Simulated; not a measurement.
# Bi4Fe4O12, PBE +U: a self-consistent calculation at fixed positions

Program: an electronic-structure code (development build), plane waves with its own PAW datasets. The cell matches entry 2102913 of the Crystallography Open Database, at 0.991 times its volume per atom.

## Input

Lengths are in Å, energies in eV and positions fractional. Keys for the starting density, mixing and convergence are left out.

```yaml
crystal:
  lattice:
    - [2.79030953, 1.61098339, 4.6309392]
    - [-2.79030953, 1.61098339, 4.6309392]
    - [0.0, -6.44393356, 9.2618784]
  atoms:
    - { symbol: Bi, position: [0.0, 0.0, 0.0] }
    - { symbol: Bi, position: [0.0, 0.0, 0.5] }
    - { symbol: Bi, position: [0.5, 0.5, 0.25] }
    - { symbol: Bi, position: [0.5, 0.5, 0.75] }
    - { symbol: Fe, position: [0.22125, 0.22125, 0.110625], spin: 2.8 }
    - { symbol: Fe, position: [0.22125, 0.22125, 0.610625], spin: 2.8 }
    - { symbol: Fe, position: [0.72125, 0.72125, 0.360625], spin: 2.8 }
    - { symbol: Fe, position: [0.72125, 0.72125, 0.860625], spin: 2.8 }
    - { symbol: O, position: [0.40118, 0.52208, 0.46799] }
    - { symbol: O, position: [0.40118, 0.52208, 0.96799] }
    - { symbol: O, position: [0.93598, 0.40118, 0.26104] }
    - { symbol: O, position: [0.93598, 0.40118, 0.76104] }
    - { symbol: O, position: [0.52208, 0.93598, 0.20059] }
    - { symbol: O, position: [0.52208, 0.93598, 0.70059] }
    - { symbol: O, position: [0.43598, 0.02208, 0.45059] }
    - { symbol: O, position: [0.43598, 0.02208, 0.95059] }
    - { symbol: O, position: [0.02208, 0.90118, 0.21799] }
    - { symbol: O, position: [0.02208, 0.90118, 0.71799] }
    - { symbol: O, position: [0.90118, 0.43598, 0.01104] }
    - { symbol: O, position: [0.90118, 0.43598, 0.51104] }
  symmetry: { detect: false, time_reversal: true }
kpoints:
  mp_grid: { grid: [4, 4, 2], shift: [0.5, 0.5, 0.5] }
magnetization:
  spin_polarized: true
scf:
  occupations: { method: fermi_dirac }
hamiltonian:
  pseudopotentials: { kind: paw }
  xc: pbe
  hubbard:
    projectors: all-electron-ortho-atomic
    sites: [{ species: Fe, l: d, u_eff: 5.63 }]
basis:
  ecutwfc: 420
```

## Result

- Free energy: -74302.8731 eV per cell, -3715.1437 eV per atom (its zero depends on the PAW datasets)
- Energy extrapolated to zero smearing: -74302.8731 eV per cell
- Valence electrons: 196
- k-points at the start of the run: 16
- Spin: collinear
- Total spin moment of the cell: about 0.0 μB

Electrons near each atom are the smooth valence density's integral over a sphere (radii in Å: Bi 1.40, Fe 1.40, O 0.95). The spheres may overlap, only waves up to 11 Å⁻¹ are summed, and the values aren't ionic charges. The spin moments are the program's own, from other spheres that don't overlap.

| Atom | Electrons | Spin moment, μB |
|---|---|---|
| Bi 1 | 12.65 | 0.00 |
| Bi 2 | 12.65 | 0.00 |
| Bi 3 | 12.65 | 0.00 |
| Bi 4 | 12.65 | 0.00 |
| Fe 5 | 15.81 | -3.85 |
| Fe 6 | 15.81 | -3.85 |
| Fe 7 | 15.81 | 3.85 |
| Fe 8 | 15.81 | 3.85 |
| O 9 | 5.70 | -0.04 |
| O 10 | 5.70 | -0.04 |
| O 11 | 5.70 | -0.04 |
| O 12 | 5.70 | -0.04 |
| O 13 | 5.69 | -0.04 |
| O 14 | 5.69 | -0.04 |
| O 15 | 5.69 | 0.04 |
| O 16 | 5.69 | 0.04 |
| O 17 | 5.69 | 0.04 |
| O 18 | 5.69 | 0.04 |
| O 19 | 5.70 | 0.04 |
| O 20 | 5.70 | 0.04 |

Long-wave Fourier components of the smooth valence density, as its integral over the cell times exp(-iG·r), in electrons:

| h k l | d, Å | Re | Im |
|---|---|---|---|
| 0 1 2 | 3.967 | -20.0 | -31.2 |
| 1 0 2 | 3.967 | -20.0 | -31.2 |
| 1 1 0 | 3.967 | -20.0 | -31.2 |
| 1 2 2 | 2.820 | 52.6 | 16.3 |
| 2 1 2 | 2.820 | 52.6 | 16.3 |
| 1 1 4 | 2.820 | 52.6 | 16.3 |
| 1 -1 0 | 2.790 | 52.7 | 0.00 |
| 0 1 -2 | 2.790 | 52.7 | 0.00 |
| 1 0 -2 | 2.790 | 52.7 | 0.00 |
| 0 2 2 | 2.390 | 16.6 | -13.5 |
| 2 0 2 | 2.390 | -16.6 | 13.5 |
| 0 1 4 | 2.390 | -16.6 | 13.5 |
| 1 0 4 | 2.390 | 16.6 | -13.5 |
| 1 2 0 | 2.390 | -16.6 | 13.5 |

This state isn't known to be the ground state.
